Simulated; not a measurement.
# Br2Cu6S6, r2SCAN: a self-consistent calculation at fixed positions

Program: an electronic-structure code (development build), plane waves with its own PAW datasets. The cell is a slab in vacuum. It was generated, and needn't be a real material.

## Input

Lengths are in Å, energies in eV and positions fractional. Keys for the starting density, mixing and convergence are left out.

```yaml
crystal:
  lattice:
    - [6.438125, 0.0, 0.0]
    - [-0.372523, 6.368309, 0.0]
    - [0.0, 0.0, 22.98575614]
  atoms:
    - { symbol: Br, position: [0.196922, 0.156231, 0.43249956] }
    - { symbol: Br, position: [0.733806, 0.730527, 0.59660145] }
    - { symbol: Cu, position: [0.399221, 0.492253, 0.43377655] }
    - { symbol: Cu, position: [0.161144, 0.355977, 0.50439273] }
    - { symbol: Cu, position: [0.503542, 0.20406, 0.46594381] }
    - { symbol: Cu, position: [0.509929, 0.405513, 0.5863469] }
    - { symbol: Cu, position: [0.749732, 0.539745, 0.49590706] }
    - { symbol: Cu, position: [0.415939, 0.682541, 0.53418862] }
    - { symbol: S, position: [0.08824, 0.685591, 0.46322973] }
    - { symbol: S, position: [0.271492, 0.107814, 0.57621532] }
    - { symbol: S, position: [0.766543, 0.358793, 0.39795949] }
    - { symbol: S, position: [0.816307, 0.22748, 0.54512642] }
    - { symbol: S, position: [0.571306, 0.828981, 0.43879432] }
    - { symbol: S, position: [0.229078, 0.508666, 0.60204051] }
kpoints:
  mp_grid: { grid: [3, 3, 1], shift: [0.5, 0.0, 0.0] }
magnetization:
  spin_polarized: false
scf:
  occupations: { method: fermi_dirac }
hamiltonian:
  pseudopotentials: { kind: paw }
  xc: r2scan
basis:
  ecutwfc: 500
efield:
  axis: 3
  dipole_correction: true
```

## Result

- Free energy: -50803.3486 eV per cell, -3628.8106 eV per atom (its zero depends on the PAW datasets)
- Energy extrapolated to zero smearing: -50803.1454 eV per cell
- Valence electrons: 164
- k-points at the start of the run: 5
- Spin: not polarised

Electrons near each atom are the smooth valence density's integral over a sphere (radii in Å: Br 1.40, Cu 1.40, S 1.32). The spheres may overlap, only waves up to 11 Å⁻¹ are summed, and the values aren't ionic charges.

| Atom | Electrons |
|---|---|
| Br 1 | 6.53 |
| Br 2 | 6.10 |
| Cu 3 | 18.82 |
| Cu 4 | 19.06 |
| Cu 5 | 18.97 |
| Cu 6 | 19.02 |
| Cu 7 | 18.58 |
| Cu 8 | 18.74 |
| S 9 | 5.15 |
| S 10 | 5.08 |
| S 11 | 5.03 |
| S 12 | 5.18 |
| S 13 | 5.15 |
| S 14 | 5.47 |

Long-wave Fourier components of the smooth valence density, as its integral over the cell times exp(-iG·r), in electrons:

| h k l | d, Å | Re | Im |
|---|---|---|---|
| 0 0 1 | 22.986 | -152 | 4.06 |
| 0 0 2 | 11.493 | 119 | -5.22 |
| 0 0 3 | 7.662 | -76.6 | 2.12 |
| 1 0 0 | 6.427 | -52.0 | -15.5 |
| 0 1 0 | 6.368 | -63.2 | -22.8 |
| 1 0 1 | 6.190 | 47.1 | 12.2 |
| 1 0 -1 | 6.190 | 47.6 | 17.4 |
| 0 1 1 | 6.137 | 54.6 | 16.9 |
| 0 1 -1 | 6.137 | 62.3 | 25.1 |
| 0 0 4 | 5.746 | 36.7 | 4.38 |
| 1 0 2 | 5.610 | -33.6 | -9.10 |
| 1 0 -2 | 5.610 | -35.8 | -16.1 |
| 0 1 2 | 5.570 | -38.8 | -9.56 |
| 0 1 -2 | 5.570 | -52.5 | -22.5 |

This state isn't known to be the ground state.
